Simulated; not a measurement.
# Sn2O4, PBE: a self-consistent calculation at fixed positions

Program: an electronic-structure code (development build), plane waves with its own PAW datasets. The cell matches entry 9007533 of the Crystallography Open Database, at 0.981 times its volume per atom.

## Input

Lengths are in Å, energies in eV and positions fractional. Keys for the starting density, mixing and convergence are left out.

```yaml
crystal:
  lattice:
    - [4.70834725, 0.0, 0.0]
    - [0.0, 4.70834725, 0.0]
    - [0.0, 0.0, 3.16655731]
  atoms:
    - { symbol: Sn, position: [0.0, 0.0, 0.0] }
    - { symbol: Sn, position: [0.5, 0.5, 0.5] }
    - { symbol: O, position: [0.3065, 0.3065, 0.0] }
    - { symbol: O, position: [0.1935, 0.8065, 0.5] }
    - { symbol: O, position: [0.6935, 0.6935, 0.0] }
    - { symbol: O, position: [0.8065, 0.1935, 0.5] }
kpoints:
  mp_grid: { grid: [4, 4, 6], shift: [0.0, 0.0, 0.0] }
magnetization:
  spin_polarized: false
scf:
  occupations: { method: gaussian, width: 0.18 }
hamiltonian:
  pseudopotentials: { kind: paw }
  xc: pbe
basis:
  ecutwfc: 420
```

## Result

- Free energy: -14317.7329 eV per cell, -2386.2888 eV per atom (its zero depends on the PAW datasets)
- Energy extrapolated to zero smearing: -14317.7329 eV per cell
- Valence electrons: 52
- k-points at the start of the run: 24
- Spin: not polarised

Electrons near each atom are the smooth valence density's integral over a sphere (radii in Å: Sn 1.40, O 0.95). The spheres may overlap, only waves up to 11 Å⁻¹ are summed, and the values aren't ionic charges.

| Atom | Electrons |
|---|---|
| Sn 1 | 12.83 |
| Sn 2 | 12.83 |
| O 3 | 5.80 |
| O 4 | 5.80 |
| O 5 | 5.80 |
| O 6 | 5.80 |

Long-wave Fourier components of the smooth valence density, as its integral over the cell times exp(-iG·r), in electrons:

| h k l | d, Å | Re | Im |
|---|---|---|---|
| 1 1 0 | 3.329 | 19.6 | 0.00 |
| 1 -1 0 | 3.329 | 19.6 | 0.00 |
| 0 1 1 | 2.628 | 8.63 | 0.00 |
| 0 1 -1 | 2.628 | 8.63 | 0.00 |
| 1 0 1 | 2.628 | 8.63 | 0.00 |
| 1 0 -1 | 2.628 | 8.63 | 0.00 |
| 0 2 0 | 2.354 | 1.79 | 0.00 |
| 2 0 0 | 2.354 | 1.79 | 0.00 |
| 1 1 1 | 2.295 | -12.8 | 0.00 |
| 1 1 -1 | 2.295 | -12.8 | 0.00 |
| 1 -1 1 | 2.295 | 12.8 | 0.00 |
| 1 -1 -1 | 2.295 | 12.8 | 0.00 |
| 1 2 0 | 2.106 | 8.01 | 0.00 |
| 1 -2 0 | 2.106 | -8.01 | 0.00 |

This state isn't known to be the ground state.
